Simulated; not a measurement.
# O5La2SSrMn, a composed functional: a self-consistent calculation at fixed positions

Program: an electronic-structure code (development build), plane waves with its own PAW datasets. The cell is a stack of two films. It was generated, and needn't be a real material.

## Input

Lengths are in Å, energies in eV and positions fractional. Keys for the starting density, mixing and convergence are left out.

```yaml
crystal:
  lattice:
    - [4.079794, 0.078, -0.104747]
    - [-0.978888, 3.710035, 0.031496]
    - [-0.304552, 0.014053, 11.46453]
  atoms:
    - { symbol: O, position: [0.747434, 0.915281, 0.287018] }
    - { symbol: O, position: [0.427529, 0.235726, 0.140299] }
    - { symbol: La, position: [0.768251, 0.899359, 0.083263] }
    - { symbol: La, position: [0.410114, 0.224023, 0.346498] }
    - { symbol: S, position: [0.082033, 0.583408, 0.517127] }
    - { symbol: Sr, position: [0.668621, 0.968472, 0.722238] }
    - { symbol: Mn, position: [0.175112, 0.462792, 0.890446] }
    - { symbol: O, position: [0.178492, 0.474581, 0.725633] }
    - { symbol: O, position: [0.158411, 0.984926, 0.888966] }
    - { symbol: O, position: [0.669004, 0.480463, 0.894398] }
kpoints:
  mp_grid: { grid: [5, 5, 2], shift: [0.0, 0.0, 0.5] }
magnetization:
  spin_polarized: true
scf:
  occupations: { method: cold, width: 0.0454 }
hamiltonian:
  pseudopotentials: { kind: paw }
  xc: { exchange: r2scan, correlation: pbe }
basis:
  ecutwfc: 500
```

## Result

- Free energy: -23747.4433 eV per cell, -2374.7443 eV per atom (its zero depends on the PAW datasets)
- Energy extrapolated to zero smearing: -23747.4432 eV per cell
- Valence electrons: 83
- k-points at the start of the run: 25
- Spin: collinear
- Total spin moment of the cell: about 3.0 μB

Electrons near each atom are the smooth valence density's integral over a sphere (radii in Å: O 0.95, La 1.40, S 1.32, Sr 1.40, Mn 1.40). The spheres may overlap, only waves up to 11 Å⁻¹ are summed, and the values aren't ionic charges. The spin moments are the program's own, from other spheres that don't overlap.

| Atom | Electrons | Spin moment, μB |
|---|---|---|
| O 1 | 5.73 | -0.02 |
| O 2 | 5.71 | 0.01 |
| La 3 | 8.21 | 0.01 |
| La 4 | 8.24 | -0.01 |
| S 5 | 5.22 | -0.27 |
| Sr 6 | 8.04 | 0.01 |
| Mn 7 | 15.13 | 2.93 |
| O 8 | 5.64 | -0.15 |
| O 9 | 5.74 | 0.01 |
| O 10 | 5.67 | -0.05 |

Long-wave Fourier components of the smooth valence density, as its integral over the cell times exp(-iG·r), in electrons:

| h k l | d, Å | Re | Im |
|---|---|---|---|
| 0 0 1 | 11.453 | 17.5 | 8.69 |
| 0 0 2 | 5.726 | -7.86 | 16.2 |
| 1 0 0 | 3.961 | -0.89 | -5.86 |
| 0 0 3 | 3.818 | -4.32 | 5.23 |
| 1 0 -1 | 3.802 | -8.53 | -12.7 |
| 0 1 0 | 3.728 | -3.25 | -5.37 |
| 1 0 1 | 3.687 | 11.1 | 8.13 |
| 0 1 1 | 3.549 | -6.09 | -16.1 |
| 0 1 -1 | 3.541 | -0.43 | 11.7 |
| 1 0 -2 | 3.336 | -4.84 | -8.90 |
| 1 0 2 | 3.184 | 17.0 | 1.17 |
| 0 1 2 | 3.130 | -3.70 | -8.44 |
| 0 1 -2 | 3.119 | -10.4 | 12.8 |
| 1 -1 0 | 3.105 | 4.67 | 9.60 |

This state isn't known to be the ground state.
